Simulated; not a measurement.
# PbSi6, PBEsol with spin-orbit coupling: a self-consistent calculation at fixed positions

Program: an electronic-structure code (development build), plane waves with its own PAW datasets. The cell is a known structure type with other elements put in, then strained and with its atoms displaced. It was generated, and needn't be a real material.

## Input

Lengths are in Å, energies in eV and positions fractional. Keys for the starting density, mixing and convergence are left out.

```yaml
crystal:
  lattice:
    - [5.262425, 0.07319, -0.006004]
    - [0.07319, 5.246986, -0.074788]
    - [-0.006004, -0.074788, 5.025315]
  atoms:
    - { symbol: Pb, position: [0.984317, 0.979873, 0.987358] }
    - { symbol: Si, position: [0.179409, 0.502207, 0.508356] }
    - { symbol: Si, position: [0.508451, 0.210309, 0.494833] }
    - { symbol: Si, position: [0.803511, 0.470306, 0.454368] }
    - { symbol: Si, position: [0.503723, 0.818289, 0.511347] }
    - { symbol: Si, position: [0.506394, 0.497238, 0.223234] }
    - { symbol: Si, position: [0.510129, 0.502215, 0.772419] }
kpoints:
  mp_grid: { grid: [4, 4, 4], shift: [0.0, 0.5, 0.0] }
magnetization:
  noncollinear: true
  spin_orbit: true
scf:
  occupations: { method: fermi_dirac }
hamiltonian:
  pseudopotentials: { kind: paw_fr }
  xc: pbesol
basis:
  ecutwfc: 420
```

## Result

- Free energy: -15510.6284 eV per cell, -2215.8041 eV per atom (its zero depends on the PAW datasets)
- Energy extrapolated to zero smearing: -15510.5502 eV per cell
- Valence electrons: 38
- k-points at the start of the run: 32
- Spin: spinor wavefunctions, with every site's spin moment under 0.01 μB

Electrons near each atom are the smooth valence density's integral over a sphere (radii in Å: Pb 1.40, Si 1.40). The spheres may overlap, only waves up to 11 Å⁻¹ are summed, and the values aren't ionic charges.

| Atom | Electrons |
|---|---|
| Pb 1 | 11.89 |
| Si 2 | 4.15 |
| Si 3 | 4.64 |
| Si 4 | 4.57 |
| Si 5 | 4.12 |
| Si 6 | 4.56 |
| Si 7 | 4.39 |

Long-wave Fourier components of the smooth valence density, as its integral over the cell times exp(-iG·r), in electrons:

| h k l | d, Å | Re | Im |
|---|---|---|---|
| 1 0 0 | 5.261 | 2.41 | 1.71 |
| 0 1 0 | 5.244 | 2.16 | 0.74 |
| 0 0 1 | 5.024 | 1.41 | 0.37 |
| 1 1 0 | 3.767 | 10.4 | 1.85 |
| 0 1 -1 | 3.682 | 11.1 | 0.41 |
| 1 -1 0 | 3.663 | 9.64 | -0.50 |
| 1 0 -1 | 3.636 | 10.1 | 0.20 |
| 1 0 1 | 3.630 | 11.0 | 1.24 |
| 0 1 1 | 3.576 | 10.0 | 2.64 |
| 1 1 -1 | 3.046 | 9.20 | 1.06 |
| 1 -1 1 | 2.987 | 8.79 | 0.50 |
| 1 1 1 | 2.982 | 8.16 | 2.12 |
| 1 -1 -1 | 2.933 | 9.41 | -0.85 |
| 2 0 0 | 2.630 | 8.32 | 0.84 |

This state isn't known to be the ground state.
